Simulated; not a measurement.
# B7N8, r2SCAN: a self-consistent calculation at fixed positions

Program: an electronic-structure code (development build), plane waves with its own PAW datasets. The cell is a crystal's, with a point defect. It was generated, and needn't be a real material.

## Input

Lengths are in Å, energies in eV and positions fractional. Keys for the starting density, mixing and convergence are left out.

```yaml
crystal:
  lattice:
    - [0.0, 3.65749155, 3.65749155]
    - [3.65749155, 0.0, 3.65749155]
    - [3.65749155, 3.65749155, 0.0]
  atoms:
    - { symbol: B, position: [0.0, 0.0, 0.5] }
    - { symbol: B, position: [0.0, 0.5, 0.0] }
    - { symbol: B, position: [0.0, 0.5, 0.5] }
    - { symbol: B, position: [0.5, 0.0, 0.0] }
    - { symbol: B, position: [0.5, 0.0, 0.5] }
    - { symbol: B, position: [0.5, 0.5, 0.0] }
    - { symbol: B, position: [0.5, 0.5, 0.5] }
    - { symbol: "N", position: [0.125, 0.125, 0.125], spin: 0.75 }
    - { symbol: "N", position: [0.125, 0.125, 0.625], spin: 0.75 }
    - { symbol: "N", position: [0.125, 0.625, 0.125], spin: 0.75 }
    - { symbol: "N", position: [0.125, 0.625, 0.625] }
    - { symbol: "N", position: [0.625, 0.125, 0.125], spin: 0.75 }
    - { symbol: "N", position: [0.625, 0.125, 0.625] }
    - { symbol: "N", position: [0.625, 0.625, 0.125] }
    - { symbol: "N", position: [0.625, 0.625, 0.625] }
kpoints:
  mp_grid: { grid: [4, 4, 4], shift: [0.0, 0.0, 0.0] }
magnetization:
  spin_polarized: true
scf:
  occupations: { method: fermi_dirac }
hamiltonian:
  pseudopotentials: { kind: paw }
  xc: r2scan
basis:
  ecutwfc: 500
```

## Result

- Free energy: -4186.8548 eV per cell, -279.1237 eV per atom (its zero depends on the PAW datasets)
- Energy extrapolated to zero smearing: -4186.8210 eV per cell
- Valence electrons: 61
- k-points at the start of the run: 8
- Spin: collinear
- Total spin moment of the cell: about 1.6 μB

Electrons near each atom are the smooth valence density's integral over a sphere (radii in Å: B 1.15, N 1.02). The spheres may overlap, only waves up to 11 Å⁻¹ are summed, and the values aren't ionic charges. The spin moments are the program's own, from other spheres that don't overlap.

| Atom | Electrons | Spin moment, μB |
|---|---|---|
| B 1 | 4.09 | -0.01 |
| B 2 | 4.09 | -0.01 |
| B 3 | 4.09 | -0.01 |
| B 4 | 4.09 | -0.01 |
| B 5 | 4.09 | -0.01 |
| B 6 | 4.09 | -0.01 |
| B 7 | 4.11 | 0.00 |
| N 8 | 5.12 | 0.28 |
| N 9 | 5.12 | 0.28 |
| N 10 | 5.12 | 0.28 |
| N 11 | 5.46 | -0.01 |
| N 12 | 5.12 | 0.28 |
| N 13 | 5.46 | -0.01 |
| N 14 | 5.46 | -0.01 |
| N 15 | 5.46 | -0.01 |

Long-wave Fourier components of the smooth valence density, as the integral over the cell of the density times exp(-iG·r), in electrons:

| h k l | d, Å | Re | Im |
|---|---|---|---|
| 1 1 1 | 4.223 | -1.92 | -0.06 |
| 0 1 0 | 4.223 | -1.92 | 0.06 |
| 1 0 0 | 4.223 | -1.92 | 0.06 |
| 0 0 1 | 4.223 | -1.92 | 0.06 |
| 0 1 1 | 3.658 | -1.63 | 0.00 |
| 1 0 1 | 3.658 | -1.63 | 0.00 |
| 1 1 0 | 3.658 | -1.63 | 0.00 |
| 0 1 -1 | 2.586 | -1.00 | 0.00 |
| 1 0 -1 | 2.586 | -1.00 | 0.00 |
| 1 1 2 | 2.586 | -1.00 | 0.00 |
| 1 2 1 | 2.586 | -1.00 | 0.00 |
| 1 -1 0 | 2.586 | -1.00 | 0.00 |
| 2 1 1 | 2.586 | -1.00 | 0.00 |
| 0 1 2 | 2.206 | -0.60 | 0.11 |

This state isn't known to be the ground state.
